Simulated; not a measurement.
# Zn4Ho2, r2SCAN: a self-consistent calculation at fixed positions

Program: an electronic-structure code (development build), plane waves with its own PAW datasets. The cell matches entry 1523448 of the Crystallography Open Database, at 1.008 times its volume per atom.

## Input

Lengths are in Å, energies in eV and positions fractional. Keys for the starting density, mixing and convergence are left out.

```yaml
crystal:
  lattice:
    - [-2.240625, 3.532869, 3.815077]
    - [4.481249, 0.0, 0.0]
    - [2.240625, 3.532869, -3.815077]
  atoms:
    - { symbol: Zn, position: [0.197, 0.162, 0.873] }
    - { symbol: Zn, position: [0.627, 0.162, 0.303] }
    - { symbol: Zn, position: [0.803, 0.838, 0.127] }
    - { symbol: Zn, position: [0.373, 0.838, 0.697] }
    - { symbol: Ho, position: [0.782, 0.532, 0.718] }
    - { symbol: Ho, position: [0.218, 0.468, 0.282] }
kpoints:
  mp_grid: { grid: [4, 5, 4], shift: [0.0, 0.0, 0.0] }
magnetization:
  spin_polarized: false
scf:
  occupations: { method: fermi_dirac, width: 0.0196 }
  lower_state_search: standard
hamiltonian:
  pseudopotentials: { kind: paw }
  xc: r2scan
basis:
  ecutwfc: 500
```

## Result

- Free energy: -35960.4678 eV per cell, -5993.4113 eV per atom (its zero depends on the PAW datasets)
- Energy extrapolated to zero smearing: -35960.4251 eV per cell
- Valence electrons: 90
- k-points at the start of the run: 42 (the crystal's symmetry wasn't imposed)
- Spin: not polarised

Electrons near each atom are the smooth valence density's integral over a sphere (radii in Å: Zn 1.40, Ho 1.40). The spheres may overlap, only waves up to 11 Å⁻¹ are summed, and the values aren't ionic charges.

| Atom | Electrons |
|---|---|
| Zn 1 | 11.37 |
| Zn 2 | 11.37 |
| Zn 3 | 11.37 |
| Zn 4 | 11.37 |
| Ho 5 | 18.89 |
| Ho 6 | 18.89 |

Long-wave Fourier components of the smooth valence density, as its integral over the cell times exp(-iG·r), in electrons:

| h k l | d, Å | Re | Im |
|---|---|---|---|
| 0 0 1 | 5.184 | 0.79 | 0.00 |
| 1 0 0 | 5.184 | -0.79 | 0.00 |
| 1 -1 -1 | 3.864 | -10.6 | 0.00 |
| 0 1 0 | 3.864 | -10.6 | 0.00 |
| 1 0 -1 | 3.815 | 11.6 | 0.00 |
| 1 0 1 | 3.533 | 3.51 | 0.00 |
| 1 -1 -2 | 2.687 | 15.9 | 0.00 |
| 2 -1 -1 | 2.687 | -15.9 | 0.00 |
| 0 1 -1 | 2.687 | 15.9 | 0.01 |
| 1 1 0 | 2.687 | -15.9 | 0.01 |
| 0 1 2 | 2.607 | 38.7 | 0.01 |
| 2 -1 0 | 2.607 | 38.7 | 0.01 |
| 1 -1 1 | 2.607 | 38.7 | -0.01 |
| 1 1 1 | 2.607 | 38.7 | -0.01 |

This state isn't known to be the ground state.
